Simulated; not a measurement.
# Ba4Te4, r2SCAN: a self-consistent calculation at fixed positions

Program: an electronic-structure code (development build), plane waves with its own PAW datasets. The cell is a slab in vacuum. It was generated, and needn't be a real material.

## Input

Lengths are in Å, energies in eV and positions fractional. Keys for the starting density, mixing and convergence are left out.

```yaml
crystal:
  lattice:
    - [6.688801, 0.0, 0.0]
    - [0.062441, 4.836957, 0.0]
    - [0.0, 0.0, 24.5192452]
  atoms:
    - { symbol: Ba, position: [0.74053, 0.703915, 0.34896863] }
    - { symbol: Ba, position: [0.264819, 0.211299, 0.450071] }
    - { symbol: Ba, position: [0.7537, 0.772549, 0.55150621] }
    - { symbol: Ba, position: [0.244759, 0.252861, 0.64410907] }
    - { symbol: Te, position: [0.264117, 0.772297, 0.34666646] }
    - { symbol: Te, position: [0.751615, 0.238188, 0.44922113] }
    - { symbol: Te, position: [0.252976, 0.719439, 0.54770985] }
    - { symbol: Te, position: [0.766208, 0.206991, 0.65333354] }
kpoints:
  mp_grid: { grid: [3, 4, 1], shift: [0.5, 0.0, 0.0] }
magnetization:
  spin_polarized: false
scf:
  occupations: { method: fermi_dirac }
  lower_state_search: "off"
hamiltonian:
  pseudopotentials: { kind: paw }
  xc: r2scan
efield:
  axis: 3
  dipole_correction: true
basis:
  ecutwfc: 500
```

## Result

- Free energy: -51851.1738 eV per cell, -6481.3967 eV per atom (its zero depends on the PAW datasets)
- Energy extrapolated to zero smearing: -51851.1738 eV per cell
- Valence electrons: 104
- k-points at the start of the run: 7
- Spin: not polarised

Electrons near each atom are the smooth valence density's integral over a sphere (radii in Å: Ba 1.40, Te 1.40). The spheres may overlap, only waves up to 11 Å⁻¹ are summed, and the values aren't ionic charges.

| Atom | Electrons |
|---|---|
| Ba 1 | 7.34 |
| Ba 2 | 7.37 |
| Ba 3 | 7.37 |
| Ba 4 | 7.35 |
| Te 5 | 14.20 |
| Te 6 | 14.26 |
| Te 7 | 14.29 |
| Te 8 | 14.20 |

Long-wave Fourier components of the smooth valence density, as its integral over the cell times exp(-iG·r), in electrons:

| h k l | d, Å | Re | Im |
|---|---|---|---|
| 0 0 1 | 24.519 | -78.7 | -0.46 |
| 0 0 2 | 12.260 | 24.1 | 0.15 |
| 0 0 3 | 8.173 | 17.0 | 0.61 |
| 1 0 0 | 6.688 | -0.67 | -0.01 |
| 1 0 1 | 6.452 | -7.39 | 3.31 |
| 1 0 -1 | 6.452 | 8.62 | -2.63 |
| 0 0 4 | 6.130 | -20.3 | -0.81 |
| 1 0 2 | 5.871 | 4.48 | -4.32 |
| 1 0 -2 | 5.871 | -5.47 | 2.48 |
| 1 0 3 | 5.176 | 9.27 | 2.17 |
| 1 0 -3 | 5.176 | -8.58 | -0.12 |
| 0 0 5 | 4.904 | -1.82 | 0.08 |
| 0 1 0 | 4.837 | 4.28 | 0.01 |
| 0 1 1 | 4.745 | 16.0 | 1.66 |

This state isn't known to be the ground state.
